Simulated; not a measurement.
# LuScSi2Al, a composed functional: a self-consistent calculation at fixed positions

Program: an electronic-structure code (development build), plane waves with its own PAW datasets. The cell is a crystal's, with a point defect. It was generated, and needn't be a real material.

## Input

Lengths are in Å, energies in eV and positions fractional. Keys for the starting density, mixing and convergence are left out.

```yaml
crystal:
  lattice:
    - [0.018739, -0.024371, 3.869746]
    - [4.143901, -2.752278, 1.971826]
    - [4.155229, 2.796969, -1.932409]
  atoms:
    - { symbol: Lu, position: [0.51602, 0.701729, 0.706555] }
    - { symbol: Sc, position: [0.501745, 0.285459, 0.290083] }
    - { symbol: Si, position: [0.803558, 0.723868, 0.290717] }
    - { symbol: Si, position: [0.242308, 0.272665, 0.714941] }
    - { symbol: Al, position: [0.025428, 0.010825, 0.999778] }
kpoints:
  mp_grid: { grid: [6, 4, 4], shift: [0.0, 0.5, 0.0] }
magnetization:
  spin_polarized: false
scf:
  occupations: { method: fermi_dirac }
  lower_state_search: "off"
hamiltonian:
  pseudopotentials: { kind: paw }
  xc: { exchange: r2scan, correlation: pbe }
basis:
  ecutwfc: 500
```

## Result

- Free energy: -18704.3079 eV per cell, -3740.8616 eV per atom (its zero depends on the PAW datasets)
- Energy extrapolated to zero smearing: -18704.2729 eV per cell
- Valence electrons: 47
- k-points at the start of the run: 48
- Spin: not polarised

Electrons near each atom are the smooth valence density's integral over a sphere (radii in Å: Lu 1.40, Sc 1.40, Si 1.40, Al 1.40). The spheres may overlap, only waves up to 11 Å⁻¹ are summed, and the values aren't ionic charges.

| Atom | Electrons |
|---|---|
| Lu 1 | 23.01 |
| Sc 2 | 9.52 |
| Si 3 | 3.67 |
| Si 4 | 3.69 |
| Al 5 | 2.37 |

Long-wave Fourier components of the smooth valence density, as its integral over the cell times exp(-iG·r), in electrons:

| h k l | d, Å | Re | Im |
|---|---|---|---|
| 0 0 1 | 4.622 | -7.33 | 12.0 |
| 0 1 0 | 4.576 | -7.27 | 11.6 |
| 0 1 1 | 4.149 | -18.4 | -7.46 |
| 1 1 0 | 3.520 | 3.06 | -11.2 |
| 1 0 -1 | 3.494 | 6.20 | 10.7 |
| 1 1 -1 | 3.188 | -23.2 | 0.89 |
| 1 0 0 | 3.151 | -23.0 | 1.66 |
| 0 1 -1 | 2.762 | 20.8 | 0.58 |
| 1 2 0 | 2.530 | 18.5 | 5.01 |
| 1 1 1 | 2.526 | 18.8 | 4.42 |
| 1 0 -2 | 2.526 | 17.4 | -6.77 |
| 1 -1 -1 | 2.492 | 16.7 | -7.19 |
| 0 1 2 | 2.484 | 14.6 | -6.06 |
| 0 2 1 | 2.463 | 14.9 | -5.62 |

This state isn't known to be the ground state.
